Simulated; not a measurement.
# Se2Sr2Cu2, r2SCAN +U with spin-orbit coupling: a self-consistent calculation at fixed positions

Program: an electronic-structure code (development build), plane waves with its own PAW datasets. The cell is a known structure type with other elements put in, at an estimated volume. It was generated, and needn't be a real material.

## Input

Lengths are in Å, energies in eV and positions fractional. Keys for the starting density, mixing and convergence are left out.

```yaml
crystal:
  lattice:
    - [4.35208, 0.0, 0.0]
    - [0.0, 4.35208, 0.0]
    - [0.0, 0.0, 7.239313]
  atoms:
    - { symbol: Se, position: [0.25, 0.25, 0.723] }
    - { symbol: Se, position: [0.75, 0.75, 0.277] }
    - { symbol: Sr, position: [0.25, 0.25, 0.151] }
    - { symbol: Sr, position: [0.75, 0.75, 0.849] }
    - { symbol: Cu, position: [0.75, 0.25, 0.5], spin: 1, spin_axis: [0.0, 0.0, 1.0] }
    - { symbol: Cu, position: [0.25, 0.75, 0.5], spin: -1, spin_axis: [0.0, 0.0, 1.0] }
kpoints:
  mp_grid: { grid: [4, 4, 3], shift: [0.0, 0.0, 0.5] }
magnetization:
  noncollinear: true
  spin_orbit: true
scf:
  occupations: { method: fermi_dirac, width: 0.0265 }
hamiltonian:
  pseudopotentials: { kind: paw_fr }
  xc: r2scan
  hubbard:
    projectors: all-electron-ortho-atomic
    sites: [{ species: Cu, l: d, u_eff: 6.12 }]
basis:
  ecutwfc: 500
```

## Result

- Free energy: -31313.8832 eV per cell, -5218.9805 eV per atom (its zero depends on the PAW datasets)
- Energy extrapolated to zero smearing: -31313.8813 eV per cell
- Valence electrons: 90
- k-points at the start of the run: 13
- Spin: spinor wavefunctions
- Total spin moment of the cell: about (0.0, 0.0, 0.0) μB

Electrons near each atom are the smooth valence density's integral over a sphere (radii in Å: Se 1.40, Sr 1.40, Cu 1.40). The spheres may overlap, only waves up to 11 Å⁻¹ are summed, and the values aren't ionic charges. The spin moments are the program's own, under a smooth weight round each atom that overlaps its neighbours', so an atom can show some of a neighbour's spin and they needn't add up to the total.

| Atom | Electrons | Spin moment (x, y, z), μB |
|---|---|---|
| Se 1 | 15.07 | 0.00, 0.00, 0.00 |
| Se 2 | 15.07 | 0.00, 0.00, 0.00 |
| Sr 3 | 8.06 | 0.00, 0.00, 0.00 |
| Sr 4 | 8.06 | 0.00, 0.00, 0.00 |
| Cu 5 | 18.34 | 0.00, 0.00, 0.04 |
| Cu 6 | 18.34 | 0.00, 0.00, -0.04 |

Eigenvalues of the Hubbard occupation matrices (spin and orbital together):

- Cu 5 3d: 0.99 0.99 0.99 0.99 0.99 0.99 0.99 0.99 1.00 1.00
- Cu 6 3d: 0.99 0.99 0.99 0.99 0.99 0.99 0.99 0.99 1.00 1.00

Long-wave Fourier components of the smooth valence density, as its integral over the cell times exp(-iG·r), in electrons:

| h k l | d, Å | Re | Im |
|---|---|---|---|
| 0 0 1 | 7.239 | -31.2 | 0.00 |
| 0 1 1 | 3.730 | 15.0 | 0.00 |
| 0 1 -1 | 3.730 | -15.0 | 0.00 |
| 1 0 1 | 3.730 | 15.0 | 0.00 |
| 1 0 -1 | 3.730 | -15.0 | 0.00 |
| 0 0 2 | 3.620 | 5.01 | 0.00 |
| 1 1 0 | 3.077 | -1.96 | 0.00 |
| 1 -1 0 | 3.077 | 1.96 | 0.00 |
| 1 1 1 | 2.832 | -29.9 | 0.00 |
| 1 1 -1 | 2.832 | -29.9 | 0.00 |
| 1 -1 1 | 2.832 | 29.9 | 0.00 |
| 1 -1 -1 | 2.832 | 29.9 | 0.00 |
| 0 1 2 | 2.783 | -14.8 | 0.00 |
| 0 1 -2 | 2.783 | 14.8 | 0.00 |

This state isn't known to be the ground state.
